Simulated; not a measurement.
# H8N4Li4, RPBE: a self-consistent calculation at fixed positions

Program: an electronic-structure code (development build), plane waves with its own PAW datasets. The cell is strained, with displaced atoms. It was generated, and needn't be a real material.

## Input

Lengths are in Å, energies in eV and positions fractional. Keys for the starting density, mixing and convergence are left out.

```yaml
crystal:
  lattice:
    - [-0.045817, 5.006222, 0.050259]
    - [5.034567, -0.045817, -0.015994]
    - [2.510696, 2.428916, -5.155224]
  atoms:
    - { symbol: H, position: [0.494397, 0.505854, 0.759161] }
    - { symbol: H, position: [0.49459, 0.250338, 0.248248] }
    - { symbol: H, position: [0.761424, 0.722976, 0.766277] }
    - { symbol: H, position: [0.276952, 0.518721, 0.233459] }
    - { symbol: "N", position: [0.355042, 0.352056, 0.755436] }
    - { symbol: "N", position: [0.668284, 0.120324, 0.22921] }
    - { symbol: "N", position: [0.859476, 0.882486, 0.781859] }
    - { symbol: "N", position: [0.113101, 0.642922, 0.221149] }
    - { symbol: Li, position: [0.002668, 0.995877, 0.991911] }
    - { symbol: Li, position: [0.756499, 0.250867, 0.495504] }
    - { symbol: Li, position: [0.502361, 0.008054, 0.992653] }
    - { symbol: Li, position: [0.987295, 0.502895, 0.019461] }
    - { symbol: H, position: [0.298039, 0.42306, 0.6245] }
    - { symbol: H, position: [0.570621, 0.917868, 0.371394] }
    - { symbol: H, position: [0.071615, 0.951761, 0.633581] }
    - { symbol: H, position: [0.044473, 0.693551, 0.370193] }
kpoints:
  mp_grid: { grid: [4, 4, 4], shift: [0.5, 0.0, 0.5] }
magnetization:
  spin_polarized: false
scf:
  occupations: { method: fermi_dirac }
  lower_state_search: "off"
hamiltonian:
  pseudopotentials: { kind: paw }
  xc: rpbe
basis:
  ecutwfc: 420
```

## Result

- Free energy: -2498.7414 eV per cell, -156.1713 eV per atom (its zero depends on the PAW datasets)
- Energy extrapolated to zero smearing: -2498.7414 eV per cell
- Valence electrons: 40
- k-points at the start of the run: 32
- Spin: not polarised

Electrons near each atom are the smooth valence density's integral over a sphere (radii in Å: H 0.66, N 1.02, Li 1.40). The spheres may overlap, only waves up to 11 Å⁻¹ are summed, and the values aren't ionic charges.

| Atom | Electrons |
|---|---|
| H 1 | 0.93 |
| H 2 | 0.86 |
| H 3 | 1.04 |
| H 4 | 0.93 |
| N 5 | 5.37 |
| N 6 | 5.24 |
| N 7 | 5.31 |
| N 8 | 5.30 |
| Li 9 | 3.54 |
| Li 10 | 2.96 |
| Li 11 | 3.15 |
| Li 12 | 3.31 |
| H 13 | 1.21 |
| H 14 | 1.02 |
| H 15 | 0.93 |
| H 16 | 1.01 |

Long-wave Fourier components of the smooth valence density, as its integral over the cell times exp(-iG·r), in electrons:

| h k l | d, Å | Re | Im |
|---|---|---|---|
| 0 0 1 | 5.171 | 5.46 | -0.08 |
| 1 0 0 | 4.541 | 2.67 | 2.44 |
| 0 1 1 | 4.537 | 2.88 | 2.73 |
| 0 1 0 | 4.516 | 2.32 | -1.49 |
| 1 0 1 | 4.471 | 3.28 | -1.93 |
| 1 -1 0 | 3.582 | -2.58 | 0.58 |
| 1 1 1 | 3.517 | -2.77 | 0.10 |
| 1 -1 -1 | 2.970 | -0.29 | -16.5 |
| 1 1 0 | 2.922 | -0.17 | 15.8 |
| 1 -1 1 | 2.919 | -0.20 | 15.7 |
| 1 1 2 | 2.895 | 0.64 | -15.1 |
| 1 0 -1 | 2.866 | 1.73 | -0.09 |
| 0 1 2 | 2.853 | 1.16 | 0.45 |
| 0 1 -1 | 2.837 | 1.70 | 1.75 |

This state isn't known to be the ground state.
